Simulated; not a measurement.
# LaCuBr3, PBE0: a self-consistent calculation at fixed positions

Program: an electronic-structure code (development build), plane waves with its own PAW datasets. The cell is a known structure type with other elements put in, at an estimated volume. It was generated, and needn't be a real material.

## Input

Lengths are in Å, energies in eV and positions fractional. Keys for the starting density, mixing and convergence are left out.

```yaml
crystal:
  lattice:
    - [0.0, 4.854942, 0.0]
    - [4.854942, 0.0, 0.0]
    - [2.427471, 2.427471, -5.920746]
  atoms:
    - { symbol: La, position: [0.1336, 0.1336, 0.7328] }
    - { symbol: Cu, position: [0.5204, 0.5204, 0.9592] }
    - { symbol: Br, position: [0.8827, 0.3827, 0.2346] }
    - { symbol: Br, position: [0.3827, 0.8827, 0.2346] }
    - { symbol: Br, position: [0.7515, 0.7515, 0.497] }
kpoints:
  mp_grid: { grid: [2, 2, 2], shift: [0, 0, 0] }
magnetization:
  spin_polarized: false
scf:
  occupations: { method: fermi_dirac }
hamiltonian:
  pseudopotentials: { kind: paw }
  xc: pbe0
basis:
  ecutwfc: 420
```

## Result

The hybrid ran on the mesh above. Its free energy and density were then corrected to a 4×4×3 mesh, by adding the change that a PBE run showed between the two meshes.

- Free energy: -21233.8970 eV per cell, -4246.7794 eV per atom (its zero depends on the PAW datasets)
- Valence electrons: 51
- k-points at the start of the run: 4
- Spin: not polarised

Electrons near each atom are the smooth valence density's integral over a sphere (radii in Å: La 1.40, Cu 1.40, Br 1.40). The spheres may overlap, only waves up to 11 Å⁻¹ are summed, and the values aren't ionic charges.

| Atom | Electrons |
|---|---|
| La 1 | 7.92 |
| Cu 2 | 18.02 |
| Br 3 | 6.06 |
| Br 4 | 6.06 |
| Br 5 | 6.08 |

Long-wave Fourier components of the smooth valence density, as its integral over the cell times exp(-iG·r), in electrons:

| h k l | d, Å | Re | Im |
|---|---|---|---|
| 0 0 1 | 5.921 | 11.7 | 0.92 |
| 0 1 0 | 4.492 | -12.3 | 2.19 |
| 0 1 1 | 4.492 | -12.3 | -2.19 |
| 1 0 0 | 4.492 | -12.3 | 2.19 |
| 1 0 1 | 4.492 | -12.3 | -2.19 |
| 1 1 1 | 3.433 | 16.5 | 0.00 |
| 1 -1 0 | 3.433 | 16.5 | 0.00 |
| 0 1 2 | 3.063 | -16.9 | -0.25 |
| 0 1 -1 | 3.063 | -16.9 | 0.24 |
| 1 0 2 | 3.063 | -16.9 | -0.25 |
| 1 0 -1 | 3.063 | -16.9 | 0.24 |
| 1 1 0 | 2.970 | 10.3 | -13.1 |
| 1 1 2 | 2.970 | 10.3 | 13.1 |
| 1 -1 1 | 2.970 | 10.3 | 13.1 |

This state isn't known to be the ground state.
